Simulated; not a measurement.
# Al4W4O16, a composed functional: a self-consistent calculation at fixed positions

Program: an electronic-structure code (development build), plane waves with its own PAW datasets. The cell is a slab in vacuum. It was generated, and needn't be a real material.

## Input

Lengths are in Å, energies in eV and positions fractional. Keys for the starting density, mixing and convergence are left out.

```yaml
crystal:
  lattice:
    - [9.11819, 0.0, 0.0]
    - [0.059878, 4.532938, 0.0]
    - [0.0, 0.0, 21.27116638]
  atoms:
    - { symbol: Al, position: [0.373477, 0.522649, 0.40036758] }
    - { symbol: Al, position: [0.874621, 0.530647, 0.53110863] }
    - { symbol: Al, position: [0.858378, 0.492962, 0.39962792] }
    - { symbol: Al, position: [0.352905, 0.492784, 0.52917042] }
    - { symbol: W, position: [0.617335, 0.014022, 0.47006987], spin: 1.0 }
    - { symbol: W, position: [0.116625, 0.012234, 0.60039803], spin: 1.0 }
    - { symbol: W, position: [0.116193, 0.004113, 0.45888655], spin: 1.0 }
    - { symbol: W, position: [0.613627, 0.018867, 0.59027524], spin: 1.0 }
    - { symbol: O, position: [0.262926, 0.70584, 0.46345602] }
    - { symbol: O, position: [0.764793, 0.708492, 0.59339607] }
    - { symbol: O, position: [0.961863, 0.311162, 0.4635905] }
    - { symbol: O, position: [0.463113, 0.307677, 0.59602556] }
    - { symbol: O, position: [0.461983, 0.301436, 0.46648779] }
    - { symbol: O, position: [0.96685, 0.314623, 0.59750134] }
    - { symbol: O, position: [0.762582, 0.702124, 0.46864718] }
    - { symbol: O, position: [0.27104, 0.722579, 0.59636413] }
    - { symbol: O, position: [0.229676, 0.209385, 0.39960197] }
    - { symbol: O, position: [0.728537, 0.230389, 0.53123898] }
    - { symbol: O, position: [0.000641, 0.779105, 0.40060293] }
    - { symbol: O, position: [0.502367, 0.79219, 0.53047278] }
    - { symbol: O, position: [0.514594, 0.801359, 0.40128478] }
    - { symbol: O, position: [0.018941, 0.80686, 0.5294211] }
    - { symbol: O, position: [0.714331, 0.193795, 0.40315161] }
    - { symbol: O, position: [0.209373, 0.205979, 0.53286693] }
kpoints:
  mp_grid: { grid: [2, 4, 1], shift: [0.5, 0.0, 0.0] }
magnetization:
  spin_polarized: true
scf:
  occupations: { method: fermi_dirac }
hamiltonian:
  pseudopotentials: { kind: paw }
  xc: { exchange: { rpw86: 0.68, pbe: 0.32 }, correlation: lda }
efield:
  axis: 3
  dipole_correction: true
basis:
  ecutwfc: 420
```

## Result

- Free energy: -53592.8442 eV per cell, -2233.0352 eV per atom (its zero depends on the PAW datasets)
- Energy extrapolated to zero smearing: -53592.7523 eV per cell
- Valence electrons: 164
- k-points at the start of the run: 4
- Spin: collinear
- Total spin moment of the cell: about 0.3 μB

Electrons near each atom are the smooth valence density's integral over a sphere (radii in Å: Al 1.40, W 1.40, O 0.95). The spheres may overlap, only waves up to 11 Å⁻¹ are summed, and the values aren't ionic charges. The spin moments are the program's own, from other spheres that don't overlap.

| Atom | Electrons | Spin moment, μB |
|---|---|---|
| Al 1 | 3.08 | 0.00 |
| Al 2 | 4.08 | 0.00 |
| Al 3 | 3.04 | -0.01 |
| Al 4 | 3.79 | 0.00 |
| W 5 | 13.52 | 0.00 |
| W 6 | 12.89 | 0.16 |
| W 7 | 13.23 | -0.01 |
| W 8 | 13.07 | 0.00 |
| O 9 | 5.94 | 0.00 |
| O 10 | 5.75 | 0.00 |
| O 11 | 5.90 | 0.00 |
| O 12 | 5.76 | 0.00 |
| O 13 | 5.93 | 0.00 |
| O 14 | 5.74 | -0.01 |
| O 15 | 5.92 | 0.00 |
| O 16 | 5.74 | -0.01 |
| O 17 | 5.74 | 0.00 |
| O 18 | 5.93 | 0.00 |
| O 19 | 5.75 | 0.00 |
| O 20 | 5.90 | 0.00 |
| O 21 | 5.75 | 0.00 |
| O 22 | 5.91 | 0.01 |
| O 23 | 5.79 | 0.00 |
| O 24 | 5.93 | 0.01 |

Long-wave Fourier components of the smooth valence density, as its integral over the cell times exp(-iG·r), in electrons:

| h k l | d, Å | Re | Im |
|---|---|---|---|
| 0 0 1 | 21.271 | -146 | 6.26 |
| 0 0 2 | 10.636 | 98.7 | -8.84 |
| 1 0 0 | 9.117 | -0.20 | -0.22 |
| 1 0 1 | 8.380 | 0.96 | -0.14 |
| 1 0 -1 | 8.380 | 0.18 | -0.50 |
| 0 0 3 | 7.090 | -41.2 | 5.89 |
| 1 0 2 | 6.922 | -1.62 | 1.76 |
| 1 0 -2 | 6.922 | -1.19 | 1.40 |
| 1 0 3 | 5.597 | 1.45 | -3.91 |
| 1 0 -3 | 5.597 | 2.72 | -1.63 |
| 0 0 4 | 5.318 | -6.60 | 1.84 |
| 1 0 4 | 4.593 | -0.41 | 5.43 |
| 1 0 -4 | 4.593 | -3.88 | 0.91 |
| 2 0 0 | 4.559 | 3.51 | -31.3 |

This state isn't known to be the ground state.
